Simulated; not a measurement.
# FeLi7Cl8, PBEsol +U: a self-consistent calculation at fixed positions

Program: an electronic-structure code (development build), plane waves with its own PAW datasets. The cell is a crystal's, with a point defect. It was generated, and needn't be a real material.

## Input

Lengths are in Å, energies in eV and positions fractional. Keys for the starting density, mixing and convergence are left out.

```yaml
crystal:
  lattice:
    - [0.0, 5.08994561, 5.08994561]
    - [5.08994561, 0.0, 5.08994561]
    - [5.08994561, 5.08994561, 0.0]
  atoms:
    - { symbol: Fe, position: [0.0, 0.0, 0.0], spin: 5.0 }
    - { symbol: Li, position: [0.0, 0.0, 0.5] }
    - { symbol: Li, position: [0.0, 0.5, 0.0] }
    - { symbol: Li, position: [0.0, 0.5, 0.5] }
    - { symbol: Li, position: [0.5, 0.0, 0.0] }
    - { symbol: Li, position: [0.5, 0.0, 0.5] }
    - { symbol: Li, position: [0.5, 0.5, 0.0] }
    - { symbol: Li, position: [0.5, 0.5, 0.5] }
    - { symbol: Cl, position: [0.25, 0.25, 0.25] }
    - { symbol: Cl, position: [0.257905154, 0.257905154, 0.742094846] }
    - { symbol: Cl, position: [0.257905154, 0.742094846, 0.257905154] }
    - { symbol: Cl, position: [0.257905154, 0.742094846, 0.742094846] }
    - { symbol: Cl, position: [0.742094846, 0.257905154, 0.257905154] }
    - { symbol: Cl, position: [0.742094846, 0.257905154, 0.742094846] }
    - { symbol: Cl, position: [0.742094846, 0.742094846, 0.257905154] }
    - { symbol: Cl, position: [0.75, 0.75, 0.75] }
kpoints:
  mp_grid: { grid: [3, 3, 3], shift: [0.0, 0.0, 0.0] }
magnetization:
  spin_polarized: true
scf:
  occupations: { method: fermi_dirac, width: 0.0222 }
hamiltonian:
  pseudopotentials: { kind: paw }
  xc: pbesol
  hubbard:
    projectors: all-electron-ortho-atomic
    sites: [{ species: Fe, l: d, u_eff: 4.17 }]
basis:
  ecutwfc: 420
total_charge: 2
```

## Result

- Free energy: -14388.9431 eV per cell, -899.3089 eV per atom (its zero depends on the PAW datasets)
- Energy extrapolated to zero smearing: -14388.9431 eV per cell
- Valence electrons: 91
- k-points at the start of the run: 4
- Spin: collinear
- Total spin moment of the cell: about 5.0 μB

Electrons near each atom are the smooth valence density's integral over a sphere (radii in Å: Fe 1.40, Li 1.40, Cl 1.28). The spheres may overlap, only waves up to 11 Å⁻¹ are summed, and the values aren't ionic charges. The spin moments are the program's own, from other spheres that don't overlap.

| Atom | Electrons | Spin moment, μB |
|---|---|---|
| Fe 1 | 14.48 | 4.11 |
| Li 2 | 2.66 | 0.00 |
| Li 3 | 2.66 | 0.00 |
| Li 4 | 2.66 | 0.00 |
| Li 5 | 2.66 | 0.00 |
| Li 6 | 2.66 | 0.00 |
| Li 7 | 2.66 | 0.00 |
| Li 8 | 2.78 | 0.02 |
| Cl 9 | 6.20 | 0.01 |
| Cl 10 | 6.16 | 0.10 |
| Cl 11 | 6.16 | 0.10 |
| Cl 12 | 6.16 | 0.10 |
| Cl 13 | 6.16 | 0.10 |
| Cl 14 | 6.16 | 0.10 |
| Cl 15 | 6.16 | 0.10 |
| Cl 16 | 6.20 | 0.01 |

Eigenvalues of the Hubbard occupation matrices (spin up; spin down):

- Fe 1 3d: 1.00 1.00 1.00 1.00 1.00; 0.06 0.06 0.06 0.36 0.36

Long-wave Fourier components of the smooth valence density, as its integral over the cell times exp(-iG·r), in electrons:

| h k l | d, Å | Re | Im |
|---|---|---|---|
| 0 0 1 | 5.877 | 9.90 | 0.00 |
| 0 1 0 | 5.877 | 9.90 | 0.00 |
| 1 0 0 | 5.877 | 9.90 | 0.00 |
| 1 1 1 | 5.877 | 9.90 | 0.00 |
| 0 1 1 | 5.090 | 11.0 | 0.00 |
| 1 0 1 | 5.090 | 11.0 | 0.00 |
| 1 1 0 | 5.090 | 11.0 | 0.00 |
| 0 1 -1 | 3.599 | 10.2 | 0.00 |
| 1 0 -1 | 3.599 | 10.2 | 0.00 |
| 1 1 2 | 3.599 | 10.2 | 0.00 |
| 1 2 1 | 3.599 | 10.2 | 0.00 |
| 1 -1 0 | 3.599 | 10.2 | 0.00 |
| 2 1 1 | 3.599 | 10.2 | 0.00 |
| 0 1 2 | 3.069 | 9.71 | 0.00 |

This state isn't known to be the ground state.
